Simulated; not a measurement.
# S4GeHgCu2, PBE: a self-consistent calculation at fixed positions

Program: an electronic-structure code (development build), plane waves with its own PAW datasets. The cell is a slab in vacuum. It was generated, and needn't be a real material.

## Input

Lengths are in Å, energies in eV and positions fractional. Keys for the starting density, mixing and convergence are left out.

```yaml
crystal:
  lattice:
    - [5.490093, 0.0, 0.0]
    - [0.058835, -5.344432, 0.0]
    - [0.0, 0.0, 16.869073]
  atoms:
    - { symbol: S, position: [0.686125, 0.683845, 0.185862] }
    - { symbol: S, position: [0.227552, 0.666751, 0.046073] }
    - { symbol: S, position: [0.161341, 0.145632, 0.190032] }
    - { symbol: S, position: [0.668278, 0.174631, 0.049738] }
    - { symbol: Ge, position: [0.931267, 0.869936, 0.270351] }
    - { symbol: Hg, position: [0.415546, 0.384302, 0.275121] }
    - { symbol: Cu, position: [0.41768, 0.903852, 0.116829] }
    - { symbol: Cu, position: [0.934516, 0.432215, 0.112696] }
kpoints:
  mp_grid: { grid: [4, 4, 1], shift: [0.5, 0.5, 0.0] }
magnetization:
  spin_polarized: false
scf:
  occupations: { method: cold, width: 0.1182 }
  lower_state_search: "off"
hamiltonian:
  pseudopotentials: { kind: paw }
  xc: pbe
basis:
  ecutwfc: 420
```

## Result

- Free energy: -34964.6406 eV per cell, -4370.5801 eV per atom (its zero depends on the PAW datasets)
- Energy extrapolated to zero smearing: -34964.6420 eV per cell
- Valence electrons: 96
- k-points at the start of the run: 8
- Spin: not polarised

Electrons near each atom are the smooth valence density's integral over a sphere (radii in Å: S 1.32, Ge 1.40, Hg 1.40, Cu 1.40). The spheres may overlap, only waves up to 11 Å⁻¹ are summed, and the values aren't ionic charges.

| Atom | Electrons |
|---|---|
| S 1 | 5.47 |
| S 2 | 5.27 |
| S 3 | 5.42 |
| S 4 | 5.09 |
| Ge 5 | 12.81 |
| Hg 6 | 18.56 |
| Cu 7 | 19.10 |
| Cu 8 | 18.65 |

Long-wave Fourier components of the smooth valence density, as its integral over the cell times exp(-iG·r), in electrons:

| h k l | d, Å | Re | Im |
|---|---|---|---|
| 0 0 1 | 16.869 | 39.1 | -72.0 |
| 0 0 2 | 8.434 | -24.4 | -40.7 |
| 0 0 3 | 5.623 | -9.74 | -5.87 |
| 1 0 0 | 5.490 | -3.85 | -5.39 |
| 0 1 0 | 5.344 | -5.15 | 0.67 |
| 1 0 1 | 5.220 | -4.04 | 2.46 |
| 1 0 -1 | 5.220 | 4.84 | -3.87 |
| 0 1 1 | 5.095 | -0.43 | 6.72 |
| 0 1 -1 | 5.095 | -0.32 | -1.38 |
| 1 0 2 | 4.601 | 2.13 | 0.90 |
| 1 0 -2 | 4.601 | 2.30 | 4.39 |
| 0 1 2 | 4.514 | 5.95 | 0.83 |
| 0 1 -2 | 4.514 | -2.12 | 2.48 |
| 0 0 4 | 4.217 | -6.45 | -22.4 |

This state isn't known to be the ground state.
